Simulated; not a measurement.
# Sr4O8Co2Ge2, a composed functional: a self-consistent calculation at fixed positions

Program: an electronic-structure code (development build), plane waves with its own PAW datasets. The cell is a known structure type with other elements put in, at an estimated volume. It was generated, and needn't be a real material.

## Input

Lengths are in Å, energies in eV and positions fractional. Keys for the starting density, mixing and convergence are left out.

```yaml
crystal:
  lattice:
    - [5.637521, 0.0, 0.0]
    - [-0.00108, 7.595143, 0.0]
    - [0.0, 0.0, 5.931836]
  atoms:
    - { symbol: Sr, position: [0.4842, 0.2504, 0.3212] }
    - { symbol: Sr, position: [0.9842, 0.7504, 0.6788] }
    - { symbol: O, position: [0.9246, 0.2229, 0.3818] }
    - { symbol: O, position: [0.4246, 0.7229, 0.6182] }
    - { symbol: O, position: [0.4215, 0.5471, 0.1547] }
    - { symbol: O, position: [0.9215, 0.0471, 0.8453] }
    - { symbol: O, position: [0.3664, 0.9518, 0.2047] }
    - { symbol: O, position: [0.8664, 0.4518, 0.7953] }
    - { symbol: Sr, position: [0.9967, 0.4862, 0.1804] }
    - { symbol: Sr, position: [0.4967, 0.9862, 0.8196] }
    - { symbol: Co, position: [0.0, 0.0, 0.1855] }
    - { symbol: Co, position: [0.5, 0.5, 0.8145] }
    - { symbol: O, position: [0.8346, 0.7733, 0.2925] }
    - { symbol: O, position: [0.3346, 0.2733, 0.7075] }
    - { symbol: Ge, position: [0.0061, 0.2451, 0.6845] }
    - { symbol: Ge, position: [0.5061, 0.7451, 0.3155] }
kpoints:
  mp_grid: { grid: [3, 3, 3], shift: [0.5, 0.0, 0.0] }
magnetization:
  spin_polarized: false
scf:
  occupations: { method: gaussian, width: 0.0879 }
  lower_state_search: "off"
hamiltonian:
  pseudopotentials: { kind: paw }
  xc: { exchange: r2scan, correlation: pbe }
basis:
  ecutwfc: 500
```

## Result

- Free energy: -37638.1950 eV per cell, -2352.3872 eV per atom (its zero depends on the PAW datasets)
- Energy extrapolated to zero smearing: -37638.1569 eV per cell
- Valence electrons: 150
- k-points at the start of the run: 10
- Spin: not polarised

Electrons near each atom are the smooth valence density's integral over a sphere (radii in Å: Sr 1.40, O 0.95, Co 1.39, Ge 1.40). The spheres may overlap, only waves up to 11 Å⁻¹ are summed, and the values aren't ionic charges.

| Atom | Electrons |
|---|---|
| Sr 1 | 8.12 |
| Sr 2 | 8.12 |
| O 3 | 5.73 |
| O 4 | 5.73 |
| O 5 | 5.73 |
| O 6 | 5.73 |
| O 7 | 5.72 |
| O 8 | 5.72 |
| Sr 9 | 8.16 |
| Sr 10 | 8.16 |
| Co 11 | 16.53 |
| Co 12 | 16.53 |
| O 13 | 5.73 |
| O 14 | 5.73 |
| Ge 15 | 14.01 |
| Ge 16 | 14.01 |

Long-wave Fourier components of the smooth valence density, as its integral over the cell times exp(-iG·r), in electrons:

| h k l | d, Å | Re | Im |
|---|---|---|---|
| 0 0 1 | 5.932 | 0.65 | 0.00 |
| 0 1 1 | 4.675 | 16.5 | -18.5 |
| 0 1 -1 | 4.675 | -16.5 | 18.5 |
| 1 -1 0 | 4.527 | 24.1 | 18.6 |
| 1 1 0 | 4.527 | 18.8 | -20.4 |
| 1 0 1 | 4.086 | 0.26 | -3.41 |
| 1 0 -1 | 4.086 | -0.26 | 3.41 |
| 0 2 0 | 3.798 | 4.03 | 0.47 |
| 1 -1 1 | 3.599 | 6.22 | -6.60 |
| 1 -1 -1 | 3.599 | 6.22 | -6.60 |
| 1 1 1 | 3.599 | 8.53 | 5.78 |
| 1 1 -1 | 3.599 | 8.53 | 5.78 |
| 0 2 1 | 3.198 | 42.3 | 1.28 |
| 0 2 -1 | 3.198 | 42.3 | 1.28 |

This state isn't known to be the ground state.
